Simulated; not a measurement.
# Sb8Rh4, a composed functional: a self-consistent calculation at fixed positions

Program: an electronic-structure code (development build), plane waves with its own PAW datasets. The cell is a slab in vacuum. It was generated, and needn't be a real material.

## Input

Lengths are in Å, energies in eV and positions fractional. Keys for the starting density, mixing and convergence are left out.

```yaml
crystal:
  lattice:
    - [11.161997, 0.0, 0.0]
    - [0.003468, 6.46534, 0.0]
    - [0.0, 0.0, 19.20007783]
  atoms:
    - { symbol: Sb, position: [0.020815, 0.636436, 0.55562935], spin: 0.0 }
    - { symbol: Sb, position: [0.993258, 0.15153, 0.45058849], spin: 0.0 }
    - { symbol: Sb, position: [0.735634, 0.364429, 0.53334474], spin: 0.0 }
    - { symbol: Sb, position: [0.274024, 0.868582, 0.45677716], spin: 0.0 }
    - { symbol: Sb, position: [0.215861, 0.336341, 0.54627287], spin: 0.0 }
    - { symbol: Sb, position: [0.798113, 0.847772, 0.45306811], spin: 0.0 }
    - { symbol: Sb, position: [0.53353, 0.648738, 0.54647086], spin: 0.0 }
    - { symbol: Sb, position: [0.442, 0.1384, 0.45601774], spin: 0.0 }
    - { symbol: Rh, position: [0.101226, 0.992368, 0.55729346], spin: 1.0 }
    - { symbol: Rh, position: [0.875734, 0.520694, 0.44270654], spin: 1.0 }
    - { symbol: Rh, position: [0.622693, 0.980688, 0.53067218], spin: 1.0 }
    - { symbol: Rh, position: [0.364462, 0.490008, 0.46260127], spin: 1.0 }
kpoints:
  mp_grid: { grid: [2, 3, 1], shift: [0.5, 0.0, 0.0] }
magnetization:
  spin_polarized: true
scf:
  occupations: { method: fermi_dirac, width: 0.0114 }
hamiltonian:
  pseudopotentials: { kind: paw }
  xc: { exchange: { b88: 0.1, rpbe: 0.9 }, correlation: lyp }
efield:
  axis: 3
  dipole_correction: true
basis:
  ecutwfc: 420
```

## Result

- Free energy: -77554.5713 eV per cell, -6462.8809 eV per atom (its zero depends on the PAW datasets)
- Energy extrapolated to zero smearing: -77554.5701 eV per cell
- Valence electrons: 188
- k-points at the start of the run: 3
- Spin: collinear, with every site's spin moment under 0.01 μB

Electrons near each atom are the smooth valence density's integral over a sphere (radii in Å: Sb 1.40, Rh 1.40). The spheres may overlap, only waves up to 11 Å⁻¹ are summed, and the values aren't ionic charges.

| Atom | Electrons |
|---|---|
| Sb 1 | 13.09 |
| Sb 2 | 13.07 |
| Sb 3 | 13.06 |
| Sb 4 | 13.15 |
| Sb 5 | 13.14 |
| Sb 6 | 13.27 |
| Sb 7 | 13.17 |
| Sb 8 | 13.28 |
| Rh 9 | 16.30 |
| Rh 10 | 16.42 |
| Rh 11 | 16.33 |
| Rh 12 | 16.38 |

Long-wave Fourier components of the smooth valence density, as its integral over the cell times exp(-iG·r), in electrons:

| h k l | d, Å | Re | Im |
|---|---|---|---|
| 0 0 1 | 19.200 | -177 | -0.87 |
| 1 0 0 | 11.162 | 7.22 | -2.68 |
| 1 0 1 | 9.650 | -3.25 | 3.12 |
| 1 0 -1 | 9.650 | -7.58 | 1.43 |
| 0 0 2 | 9.600 | 148 | 1.65 |
| 1 0 2 | 7.278 | -2.79 | -2.59 |
| 1 0 -2 | 7.278 | 3.89 | 0.26 |
| 0 1 0 | 6.465 | 0.78 | 2.62 |
| 0 0 3 | 6.400 | -106 | -2.25 |
| 0 1 1 | 6.127 | -2.45 | -2.97 |
| 0 1 -1 | 6.127 | 0.68 | -1.31 |
| 1 1 0 | 5.596 | -8.73 | -4.49 |
| 1 -1 0 | 5.593 | 8.25 | -4.01 |
| 2 0 0 | 5.581 | 2.32 | 4.91 |

This state isn't known to be the ground state.
